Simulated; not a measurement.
# TlPr3, PBE: a self-consistent calculation at fixed positions

Program: an electronic-structure code (development build), plane waves with its own PAW datasets. The cell matches entry 1537799 of the Crystallography Open Database, at 0.997 times its volume per atom.

## Input

Lengths are in Å, energies in eV and positions fractional. Keys for the starting density, mixing and convergence are left out.

```yaml
crystal:
  lattice:
    - [4.920885, 0.0, 0.0]
    - [0.0, 4.920885, 0.0]
    - [0.0, 0.0, 4.920885]
  atoms:
    - { symbol: Tl, position: [0.0, 0.0, 0.0] }
    - { symbol: Pr, position: [0.0, 0.5, 0.5] }
    - { symbol: Pr, position: [0.5, 0.0, 0.5] }
    - { symbol: Pr, position: [0.5, 0.5, 0.0] }
kpoints:
  mp_grid: { grid: [4, 4, 4], shift: [0.0, 0.0, 0.0] }
magnetization:
  spin_polarized: false
scf:
  occupations: { method: fermi_dirac }
  lower_state_search: "off"
hamiltonian:
  pseudopotentials: { kind: paw }
  xc: pbe
basis:
  ecutwfc: 420
```

## Result

- Free energy: -32247.2253 eV per cell, -8061.8063 eV per atom (its zero depends on the PAW datasets)
- Energy extrapolated to zero smearing: -32246.6629 eV per cell
- Valence electrons: 52
- k-points at the start of the run: 10
- Spin: not polarised

Electrons near each atom are the smooth valence density's integral over a sphere (radii in Å: Tl 1.40, Pr 1.40). The spheres may overlap, only waves up to 11 Å⁻¹ are summed, and the values aren't ionic charges.

| Atom | Electrons |
|---|---|
| Tl 1 | 11.39 |
| Pr 2 | 10.50 |
| Pr 3 | 10.50 |
| Pr 4 | 10.50 |

Long-wave Fourier components of the smooth valence density, as its integral over the cell times exp(-iG·r), in electrons:

| h k l | d, Å | Re | Im |
|---|---|---|---|
| 0 0 1 | 4.921 | 0.92 | 0.00 |
| 0 1 0 | 4.921 | 0.92 | 0.00 |
| 1 0 0 | 4.921 | 0.92 | 0.00 |
| 0 1 1 | 3.480 | 1.34 | 0.00 |
| 0 1 -1 | 3.480 | 1.34 | 0.00 |
| 1 0 1 | 3.480 | 1.34 | 0.00 |
| 1 0 -1 | 3.480 | 1.34 | 0.00 |
| 1 1 0 | 3.480 | 1.34 | 0.00 |
| 1 -1 0 | 3.480 | 1.34 | 0.00 |
| 1 1 1 | 2.841 | 21.8 | 0.00 |
| 1 1 -1 | 2.841 | 21.8 | 0.00 |
| 1 -1 1 | 2.841 | 21.8 | 0.00 |
| 1 -1 -1 | 2.841 | 21.8 | 0.00 |
| 0 0 2 | 2.460 | 17.3 | 0.00 |

This state isn't known to be the ground state.
